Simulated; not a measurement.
# NaBr6YK2, a composed functional: a self-consistent calculation at fixed positions

Program: an electronic-structure code (development build), plane waves with its own PAW datasets. The cell is a known structure type with other elements put in, at an estimated volume, with no exact symmetry. It was generated, and needn't be a real material.

## Input

Lengths are in Å, energies in eV and positions fractional. Keys for the starting density, mixing and convergence are left out.

```yaml
crystal:
  lattice:
    - [0.3226418, 5.01428685, 5.68796177]
    - [5.78461255, 0.01799769, 5.99260587]
    - [5.80868795, 5.34300537, -0.00607771]
  atoms:
    - { symbol: Na, position: [0.511548, 0.508662, 0.479613] }
    - { symbol: Br, position: [0.759443, 0.260151, 0.242429] }
    - { symbol: Br, position: [0.247462, 0.759605, 0.246644] }
    - { symbol: Br, position: [0.25169, 0.738279, 0.766624] }
    - { symbol: Br, position: [0.758465, 0.249621, 0.751821] }
    - { symbol: Br, position: [0.256437, 0.245885, 0.751335] }
    - { symbol: Br, position: [0.761613, 0.758506, 0.250691] }
    - { symbol: "Y", position: [0.972007, 0.00853, 0.004476] }
    - { symbol: K, position: [0.259514, 0.261735, 0.239859] }
    - { symbol: K, position: [0.742038, 0.765841, 0.755008] }
kpoints:
  mp_grid: { grid: [3, 3, 3], shift: [0.5, 0.5, 0.5] }
magnetization:
  spin_polarized: false
scf:
  occupations: { method: fermi_dirac }
  lower_state_search: "off"
hamiltonian:
  pseudopotentials: { kind: paw }
  xc: { exchange: { pbe: 0.6, rpbe: 0.4 }, correlation: lyp }
basis:
  ecutwfc: 420
```

## Result

- Free energy: -25150.9968 eV per cell, -2515.0997 eV per atom (its zero depends on the PAW datasets)
- Energy extrapolated to zero smearing: -25150.9968 eV per cell
- Valence electrons: 80
- k-points at the start of the run: 14
- Spin: not polarised

Electrons near each atom are the smooth valence density's integral over a sphere (radii in Å: Na 1.40, Br 1.40, Y 1.40, K 1.40). The spheres may overlap, only waves up to 11 Å⁻¹ are summed, and the values aren't ionic charges.

| Atom | Electrons |
|---|---|
| Na 1 | 8.38 |
| Br 2 | 6.14 |
| Br 3 | 6.18 |
| Br 4 | 6.12 |
| Br 5 | 6.25 |
| Br 6 | 6.09 |
| Br 7 | 6.14 |
| Y 8 | 8.95 |
| K 9 | 7.76 |
| K 10 | 7.76 |

Long-wave Fourier components of the smooth valence density, as its integral over the cell times exp(-iG·r), in electrons:

| h k l | d, Å | Re | Im |
|---|---|---|---|
| 0 0 1 | 6.539 | 2.65 | -1.28 |
| 1 1 1 | 6.499 | 1.27 | 0.66 |
| 0 1 0 | 6.455 | 0.94 | -0.04 |
| 1 0 0 | 6.014 | 0.50 | 1.91 |
| 1 1 0 | 5.829 | 13.1 | 1.29 |
| 0 1 1 | 5.620 | 13.0 | 0.69 |
| 1 0 1 | 5.155 | 12.3 | 0.28 |
| 1 2 1 | 4.162 | 17.7 | -1.47 |
| 0 1 -1 | 3.980 | 17.4 | -2.14 |
| 1 0 -1 | 3.939 | 17.3 | -0.04 |
| 1 1 2 | 3.931 | 17.5 | 1.06 |
| 2 1 1 | 3.753 | 17.2 | 1.14 |
| 1 -1 0 | 3.679 | 17.0 | 2.20 |
| 1 2 0 | 3.553 | -2.18 | 1.73 |

This state isn't known to be the ground state.
